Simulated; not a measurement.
# CaVC2O6, PBEsol: a self-consistent calculation at fixed positions

Program: an electronic-structure code (development build), plane waves with its own PAW datasets. The cell is a known structure type with other elements put in, at an estimated volume. It was generated, and needn't be a real material.

## Input

Lengths are in Å, energies in eV and positions fractional. Keys for the starting density, mixing and convergence are left out.

```yaml
crystal:
  lattice:
    - [4.84972154, 0.0, 0.0]
    - [-2.42486077, 4.19998345, 0.0]
    - [0.0, -2.79998592, 5.39205134]
  atoms:
    - { symbol: Ca, position: [0.0, 0.0, 0.0] }
    - { symbol: V, position: [0.5, 0.0, 0.5], spin: 2.0 }
    - { symbol: C, position: [0.243, 0.486, 0.729] }
    - { symbol: C, position: [0.757, 0.514, 0.271] }
    - { symbol: O, position: [0.4917, 0.4532, 0.7323] }
    - { symbol: O, position: [0.2791, 0.7708, 0.7323] }
    - { symbol: O, position: [0.9615, 0.2406, 0.7323] }
    - { symbol: O, position: [0.5083, 0.5468, 0.2677] }
    - { symbol: O, position: [0.7209, 0.2292, 0.2677] }
    - { symbol: O, position: [0.0385, 0.7594, 0.2677] }
kpoints:
  mp_grid: { grid: [5, 5, 4], shift: [0.0, 0.0, 0.5] }
magnetization:
  spin_polarized: true
scf:
  occupations: { method: fermi_dirac, width: 0.0793 }
hamiltonian:
  pseudopotentials: { kind: paw }
  xc: pbesol
basis:
  ecutwfc: 420
```

## Result

- Free energy: -8541.6269 eV per cell, -854.1627 eV per atom (its zero depends on the PAW datasets)
- Energy extrapolated to zero smearing: -8541.6265 eV per cell
- Valence electrons: 67
- k-points at the start of the run: 50
- Spin: collinear
- Total spin moment of the cell: about 3.0 μB

Electrons near each atom are the smooth valence density's integral over a sphere (radii in Å: Ca 1.40, V 1.40, C 1.06, O 0.95). The spheres may overlap, only waves up to 11 Å⁻¹ are summed, and the values aren't ionic charges. The spin moments are the program's own, from other spheres that don't overlap.

| Atom | Electrons | Spin moment, μB |
|---|---|---|
| Ca 1 | 8.48 | 0.01 |
| V 2 | 12.36 | 2.15 |
| C 3 | 5.87 | 0.02 |
| C 4 | 5.87 | 0.02 |
| O 5 | 5.96 | 0.00 |
| O 6 | 5.96 | 0.00 |
| O 7 | 5.96 | 0.00 |
| O 8 | 5.96 | 0.00 |
| O 9 | 5.96 | 0.00 |
| O 10 | 5.96 | 0.00 |

Long-wave Fourier components of the smooth valence density, as its integral over the cell times exp(-iG·r), in electrons:

| h k l | d, Å | Re | Im |
|---|---|---|---|
| 0 0 1 | 5.392 | -7.63 | 0.00 |
| 0 1 -1 | 4.065 | -4.92 | 0.00 |
| 1 0 0 | 4.065 | -4.92 | 0.00 |
| 1 -1 0 | 4.065 | -4.92 | 0.00 |
| 1 0 -1 | 3.727 | 3.57 | 0.00 |
| 1 -1 1 | 3.727 | 3.57 | 0.00 |
| 0 1 0 | 3.727 | 3.57 | 0.00 |
| 0 1 -2 | 2.913 | 24.6 | 0.00 |
| 1 0 1 | 2.913 | 24.6 | 0.00 |
| 1 -1 -1 | 2.913 | 24.6 | 0.00 |
| 0 0 2 | 2.696 | -14.9 | 0.00 |
| 0 1 1 | 2.563 | 1.11 | 0.00 |
| 1 0 -2 | 2.563 | 1.11 | 0.00 |
| 1 -1 2 | 2.563 | 1.11 | 0.00 |

This state isn't known to be the ground state.
